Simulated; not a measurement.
# Pd3Gd, a composed functional: a self-consistent calculation at fixed positions

Program: an electronic-structure code (development build), plane waves with its own PAW datasets. The cell is disordered. It was generated, and needn't be a real material.

## Input

Lengths are in Å, energies in eV and positions fractional. Keys for the starting density, mixing and convergence are left out.

```yaml
crystal:
  lattice:
    - [4.103925, 0.870255, 0.180361]
    - [-0.224743, 4.133392, -0.249966]
    - [0.779099, -0.063632, 4.269152]
  atoms:
    - { symbol: Pd, position: [0.050722, 0.836181, 0.22856] }
    - { symbol: Pd, position: [0.6095, 0.210817, 0.075571] }
    - { symbol: Pd, position: [0.042104, 0.302877, 0.622435] }
    - { symbol: Gd, position: [0.478601, 0.741565, 0.636421] }
kpoints:
  mp_grid: { grid: [5, 5, 4], shift: [0.0, 0.5, 0.5] }
magnetization:
  spin_polarized: false
scf:
  occupations: { method: fermi_dirac }
  lower_state_search: "off"
hamiltonian:
  pseudopotentials: { kind: paw }
  xc:
    exchange: { pbe: { weight: 1.0, kappa: 0.955, mu: 0.1947 } }
    correlation: pbe
basis:
  ecutwfc: 420
```

## Result

- Free energy: -30167.5219 eV per cell, -7541.8805 eV per atom (its zero depends on the PAW datasets)
- Energy extrapolated to zero smearing: -30167.0713 eV per cell
- Valence electrons: 72
- k-points at the start of the run: 50
- Spin: not polarised

Electrons near each atom are the smooth valence density's integral over a sphere (radii in Å: Pd 1.40, Gd 1.40). The spheres may overlap, only waves up to 11 Å⁻¹ are summed, and the values aren't ionic charges.

| Atom | Electrons |
|---|---|
| Pd 1 | 17.45 |
| Pd 2 | 17.37 |
| Pd 3 | 17.48 |
| Gd 4 | 16.07 |

Long-wave Fourier components of the smooth valence density, as its integral over the cell times exp(-iG·r), in electrons:

| h k l | d, Å | Re | Im |
|---|---|---|---|
| 0 0 1 | 4.208 | -4.30 | -0.74 |
| 0 1 0 | 4.070 | 5.40 | -1.91 |
| 1 0 0 | 4.039 | 3.18 | -0.91 |
| 1 0 1 | 3.322 | -5.14 | 2.41 |
| 1 1 0 | 3.154 | 9.56 | -1.96 |
| 0 1 -1 | 3.119 | 2.07 | 2.66 |
| 0 1 1 | 2.764 | 10.2 | -16.8 |
| 1 -1 0 | 2.646 | -7.56 | 3.35 |
| 1 1 1 | 2.636 | 31.9 | 8.83 |
| 1 0 -1 | 2.627 | -9.58 | 14.3 |
| 1 -1 1 | 2.515 | -31.6 | -18.9 |
| 1 1 -1 | 2.424 | -14.5 | 31.1 |
| 0 0 2 | 2.104 | -3.75 | -23.6 |
| 1 0 2 | 2.072 | -9.00 | 7.50 |

This state isn't known to be the ground state.
